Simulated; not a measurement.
# Er2Cs2Se6Zn2, a composed functional: a self-consistent calculation at fixed positions

Program: an electronic-structure code (development build), plane waves with its own PAW datasets. The cell matches entry 4317674 of the Crystallography Open Database, at 1.040 times its volume per atom.

## Input

Lengths are in Å, energies in eV and positions fractional. Keys for the starting density, mixing and convergence are left out.

```yaml
crystal:
  lattice:
    - [2.085291, 8.01169956, 0.0]
    - [2.085291, -8.01169956, 0.0]
    - [0.0, 0.0, -10.99977577]
  atoms:
    - { symbol: Er, position: [0.0, 0.0, 0.0] }
    - { symbol: Er, position: [0.0, 0.0, 0.5] }
    - { symbol: Cs, position: [0.74114, 0.25886, 0.75] }
    - { symbol: Cs, position: [0.25886, 0.74114, 0.25] }
    - { symbol: Se, position: [0.38191, 0.61809, 0.94343] }
    - { symbol: Se, position: [0.61809, 0.38191, 0.44343] }
    - { symbol: Se, position: [0.61809, 0.38191, 0.05657] }
    - { symbol: Se, position: [0.38191, 0.61809, 0.55657] }
    - { symbol: Se, position: [0.05438, 0.94562, 0.75] }
    - { symbol: Se, position: [0.94562, 0.05438, 0.25] }
    - { symbol: Zn, position: [0.4595, 0.5405, 0.75] }
    - { symbol: Zn, position: [0.5405, 0.4595, 0.25] }
kpoints:
  mp_grid: { grid: [5, 5, 2], shift: [0.5, 0.5, 0.0] }
magnetization:
  spin_polarized: false
scf:
  occupations: { method: fermi_dirac, width: 0.01 }
  lower_state_search: "off"
hamiltonian:
  pseudopotentials: { kind: paw }
  xc:
    exchange: { pbe: { weight: 1.0, kappa: 1.243, mu: 0.1665 } }
    correlation: pbesol
basis:
  ecutwfc: 420
```

## Result

- Free energy: -74661.0571 eV per cell, -6221.7548 eV per atom (its zero depends on the PAW datasets)
- Energy extrapolated to zero smearing: -74661.0369 eV per cell
- Valence electrons: 182
- k-points at the start of the run: 18
- Spin: not polarised

Electrons near each atom are the smooth valence density's integral over a sphere (radii in Å: Er 1.40, Cs 1.40, Se 1.40, Zn 1.40). The spheres may overlap, only waves up to 11 Å⁻¹ are summed, and the values aren't ionic charges.

| Atom | Electrons |
|---|---|
| Er 1 | 19.91 |
| Er 2 | 19.91 |
| Cs 3 | 6.71 |
| Cs 4 | 6.71 |
| Se 5 | 15.05 |
| Se 6 | 15.05 |
| Se 7 | 15.05 |
| Se 8 | 15.05 |
| Se 9 | 15.10 |
| Se 10 | 15.10 |
| Zn 11 | 11.29 |
| Zn 12 | 11.29 |

Long-wave Fourier components of the smooth valence density, as its integral over the cell times exp(-iG·r), in electrons:

| h k l | d, Å | Re | Im |
|---|---|---|---|
| 1 -1 0 | 8.012 | 74.2 | 0.00 |
| 1 -1 1 | 6.476 | -11.0 | 0.00 |
| 1 -1 -1 | 6.476 | 11.0 | 0.00 |
| 0 0 2 | 5.500 | 19.0 | 0.00 |
| 1 -1 2 | 4.534 | 11.4 | 0.00 |
| 1 -1 -2 | 4.534 | 11.4 | 0.00 |
| 0 1 0 | 4.036 | 1.15 | 0.00 |
| 1 0 0 | 4.036 | 1.15 | 0.00 |
| 2 -2 0 | 4.006 | 7.75 | 0.00 |
| 0 1 1 | 3.789 | -16.0 | 0.00 |
| 0 1 -1 | 3.789 | 16.0 | 0.00 |
| 1 0 1 | 3.789 | 16.0 | 0.00 |
| 1 0 -1 | 3.789 | -16.0 | 0.00 |
| 2 -2 1 | 3.764 | 3.54 | 0.00 |

This state isn't known to be the ground state.
